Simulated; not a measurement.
# F8Zn2Sr2, a composed functional: a self-consistent calculation at fixed positions

Program: an electronic-structure code (development build), plane waves with its own PAW datasets. The cell is strained, with displaced atoms. It was generated, and needn't be a real material.

## Input

Lengths are in Å, energies in eV and positions fractional. Keys for the starting density, mixing and convergence are left out.

```yaml
crystal:
  lattice:
    - [-0.047077, 5.545665, -0.038308]
    - [5.528972, -0.047077, -0.084856]
    - [2.83173, 2.790278, -5.995768]
  atoms:
    - { symbol: F, position: [0.22671, 0.322921, 0.822979] }
    - { symbol: F, position: [0.063356, 0.192704, 0.329131] }
    - { symbol: F, position: [0.951274, 0.865392, 0.820599] }
    - { symbol: F, position: [0.603388, 0.515943, 0.309703] }
    - { symbol: F, position: [0.466584, 0.914011, 0.68431] }
    - { symbol: F, position: [0.685059, 0.046871, 0.175997] }
    - { symbol: F, position: [0.798173, 0.417812, 0.661729] }
    - { symbol: F, position: [0.162501, 0.756877, 0.161075] }
    - { symbol: Zn, position: [0.98128, 0.008098, 0.017255] }
    - { symbol: Zn, position: [0.747579, 0.222619, 0.501644] }
    - { symbol: Sr, position: [0.487614, 0.465524, 0.014387] }
    - { symbol: Sr, position: [0.221868, 0.759191, 0.514269] }
kpoints:
  mp_grid: { grid: [4, 4, 3], shift: [0.5, 0.5, 0.5] }
magnetization:
  spin_polarized: false
scf:
  occupations: { method: fermi_dirac }
  lower_state_search: "off"
hamiltonian:
  pseudopotentials: { kind: paw }
  xc: { exchange: r2scan, correlation: pbe }
basis:
  ecutwfc: 500
```

## Result

- Free energy: -20253.6741 eV per cell, -1687.8062 eV per atom (its zero depends on the PAW datasets)
- Energy extrapolated to zero smearing: -20253.6741 eV per cell
- Valence electrons: 100
- k-points at the start of the run: 24
- Spin: not polarised

Electrons near each atom are the smooth valence density's integral over a sphere (radii in Å: F 0.96, Zn 1.40, Sr 1.40). The spheres may overlap, only waves up to 11 Å⁻¹ are summed, and the values aren't ionic charges.

| Atom | Electrons |
|---|---|
| F 1 | 6.79 |
| F 2 | 6.82 |
| F 3 | 6.76 |
| F 4 | 6.74 |
| F 5 | 6.77 |
| F 6 | 6.87 |
| F 7 | 6.76 |
| F 8 | 6.76 |
| Zn 9 | 12.71 |
| Zn 10 | 11.96 |
| Sr 11 | 7.94 |
| Sr 12 | 7.97 |

Long-wave Fourier components of the smooth valence density, as the integral over the cell of the density times exp(-iG·r), in electrons:

| h k l | d, Å | Re | Im |
|---|---|---|---|
| 0 0 1 | 5.932 | 0.49 | -0.90 |
| 0 1 1 | 5.070 | 5.60 | 5.58 |
| 1 0 1 | 5.051 | 8.97 | -6.92 |
| 1 0 0 | 4.996 | 8.53 | 6.05 |
| 0 1 0 | 4.952 | 9.03 | -6.54 |
| 1 -1 0 | 3.949 | 0.53 | 1.41 |
| 1 1 1 | 3.881 | 1.51 | 1.95 |
| 1 -1 -1 | 3.305 | 24.4 | 3.93 |
| 1 1 2 | 3.296 | 28.0 | 0.69 |
| 1 -1 1 | 3.269 | 31.5 | -0.97 |
| 0 1 2 | 3.264 | 11.9 | -10.6 |
| 1 0 2 | 3.241 | 9.77 | 9.63 |
| 1 1 0 | 3.201 | 29.2 | 0.55 |
| 1 0 -1 | 3.198 | 4.41 | -8.45 |

This state isn't known to be the ground state.
